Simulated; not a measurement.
# Er3Ni3Sb3Ag3IS, PBE: a self-consistent calculation at fixed positions

Program: an electronic-structure code (development build), plane waves with its own PAW datasets. The cell is a stack of two films. It was generated, and needn't be a real material.

## Input

Lengths are in Å, energies in eV and positions fractional. Keys for the starting density, mixing and convergence are left out.

```yaml
crystal:
  lattice:
    - [5.353379, -0.050787, -0.081568]
    - [0.042423, -4.556902, -0.062892]
    - [-0.172978, 0.159667, 11.596524]
  atoms:
    - { symbol: Er, position: [0.572792, 0.170034, 0.108791] }
    - { symbol: Er, position: [0.108102, 0.673475, 0.306262] }
    - { symbol: Er, position: [0.57787, 0.159726, 0.503374] }
    - { symbol: Ni, position: [0.334525, 0.662769, 0.096595] }
    - { symbol: Ni, position: [0.800674, 0.136233, 0.300546] }
    - { symbol: Ni, position: [0.345723, 0.662703, 0.503468] }
    - { symbol: Sb, position: [0.075095, 0.143647, 0.091691] }
    - { symbol: Sb, position: [0.577361, 0.669543, 0.305816] }
    - { symbol: Sb, position: [0.08407, 0.167632, 0.502114] }
    - { symbol: Ag, position: [0.448452, 0.478768, 0.70228] }
    - { symbol: Ag, position: [0.576358, 0.982472, 0.857341] }
    - { symbol: Ag, position: [0.062818, 0.297144, 0.893295] }
    - { symbol: I, position: [0.03921, 0.927677, 0.700828] }
    - { symbol: S, position: [0.606914, 0.452984, 0.914694] }
kpoints:
  mp_grid: { grid: [4, 4, 2], shift: [0.0, 0.0, 0.5] }
magnetization:
  spin_polarized: false
scf:
  occupations: { method: fermi_dirac }
  lower_state_search: "off"
hamiltonian:
  pseudopotentials: { kind: paw }
  xc: pbe
basis:
  ecutwfc: 420
```

## Result

- Free energy: -104415.3397 eV per cell, -7458.2385 eV per atom (its zero depends on the PAW datasets)
- Energy extrapolated to zero smearing: -104414.4831 eV per cell
- Valence electrons: 245
- k-points at the start of the run: 16
- Spin: not polarised

Electrons near each atom are the smooth valence density's integral over a sphere (radii in Å: Er 1.40, Ni 1.38, Sb 1.40, Ag 1.40, I 1.40, S 1.32). The spheres may overlap, only waves up to 11 Å⁻¹ are summed, and the values aren't ionic charges.

| Atom | Electrons |
|---|---|
| Er 1 | 20.46 |
| Er 2 | 20.39 |
| Er 3 | 20.42 |
| Ni 4 | 17.70 |
| Ni 5 | 17.92 |
| Ni 6 | 17.90 |
| Sb 7 | 13.49 |
| Sb 8 | 13.53 |
| Sb 9 | 13.50 |
| Ag 10 | 18.15 |
| Ag 11 | 18.21 |
| Ag 12 | 18.18 |
| I 13 | 15.17 |
| S 14 | 5.53 |

Long-wave Fourier components of the smooth valence density, as its integral over the cell times exp(-iG·r), in electrons:

| h k l | d, Å | Re | Im |
|---|---|---|---|
| 0 0 1 | 11.589 | -7.60 | -18.7 |
| 0 0 2 | 5.795 | 2.49 | 1.77 |
| 1 0 0 | 5.351 | -25.6 | -17.4 |
| 1 0 -1 | 4.914 | -6.12 | 8.04 |
| 1 0 1 | 4.804 | 9.95 | -2.16 |
| 0 1 0 | 4.555 | 14.4 | -19.7 |
| 0 1 -1 | 4.279 | -6.72 | -16.9 |
| 0 1 1 | 4.201 | 14.9 | -12.6 |
| 1 0 -2 | 3.991 | 6.30 | -36.2 |
| 1 0 2 | 3.874 | -38.1 | 0.44 |
| 0 0 3 | 3.863 | -17.8 | -8.44 |
| 0 1 -2 | 3.629 | 10.6 | -27.3 |
| 0 1 2 | 3.535 | 2.92 | -26.3 |
| 1 1 0 | 3.500 | 50.7 | 24.4 |

This state isn't known to be the ground state.
